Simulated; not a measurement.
# YCsS2, a composed functional: a self-consistent calculation at fixed positions

Program: an electronic-structure code (development build), plane waves with its own PAW datasets. The cell is a known structure type with other elements put in, then strained and with its atoms displaced. It was generated, and needn't be a real material.

## Input

Lengths are in Å, energies in eV and positions fractional. Keys for the starting density, mixing and convergence are left out.

```yaml
crystal:
  lattice:
    - [4.251972, -0.013066, -0.002731]
    - [-2.137301, 3.623336, -0.000369]
    - [0.002589, -2.414831, 7.698212]
  atoms:
    - { symbol: "Y", position: [0.521486, 0.99701, 0.501757] }
    - { symbol: Cs, position: [0.968067, 0.972848, 0.993547] }
    - { symbol: S, position: [0.232096, 0.451026, 0.72612] }
    - { symbol: S, position: [0.772265, 0.500622, 0.29693] }
kpoints:
  mp_grid: { grid: [5, 5, 3], shift: [0.0, 0.0, 0.5] }
magnetization:
  spin_polarized: false
scf:
  occupations: { method: gaussian, width: 0.2025 }
  lower_state_search: "off"
hamiltonian:
  pseudopotentials: { kind: paw }
  xc:
    exchange: { pbe: { weight: 1.0, kappa: 0.864, mu: 0.1383 } }
    correlation: lda
basis:
  ecutwfc: 420
```

## Result

- Free energy: -11307.9697 eV per cell, -2826.9924 eV per atom (its zero depends on the PAW datasets)
- Energy extrapolated to zero smearing: -11307.9697 eV per cell
- Valence electrons: 32
- k-points at the start of the run: 38
- Spin: not polarised

Electrons near each atom are the smooth valence density's integral over a sphere (radii in Å: Y 1.40, Cs 1.40, S 1.32). The spheres may overlap, only waves up to 11 Å⁻¹ are summed, and the values aren't ionic charges.

| Atom | Electrons |
|---|---|
| Y 1 | 8.65 |
| Cs 2 | 6.76 |
| S 3 | 5.35 |
| S 4 | 5.35 |

Long-wave Fourier components of the smooth valence density, as its integral over the cell times exp(-iG·r), in electrons:

| h k l | d, Å | Re | Im |
|---|---|---|---|
| 0 0 1 | 7.697 | -4.42 | 0.59 |
| 0 0 2 | 3.849 | 4.24 | 1.20 |
| 1 -1 0 | 3.630 | -1.77 | 1.04 |
| 1 0 0 | 3.610 | -1.17 | 1.65 |
| 0 1 -1 | 3.574 | -1.62 | 0.47 |
| 1 -1 1 | 3.502 | 3.39 | 0.87 |
| 1 0 -1 | 3.487 | 3.10 | -0.53 |
| 0 1 0 | 3.450 | 3.24 | -0.25 |
| 1 -1 -1 | 3.101 | 14.2 | -1.31 |
| 1 0 1 | 3.086 | 13.8 | -0.49 |
| 0 1 -2 | 3.066 | 13.6 | 2.11 |
| 1 -1 2 | 2.875 | -0.20 | 0.52 |
| 1 0 -2 | 2.869 | -0.63 | 1.13 |
| 0 1 1 | 2.846 | -0.46 | 0.68 |

This state isn't known to be the ground state.
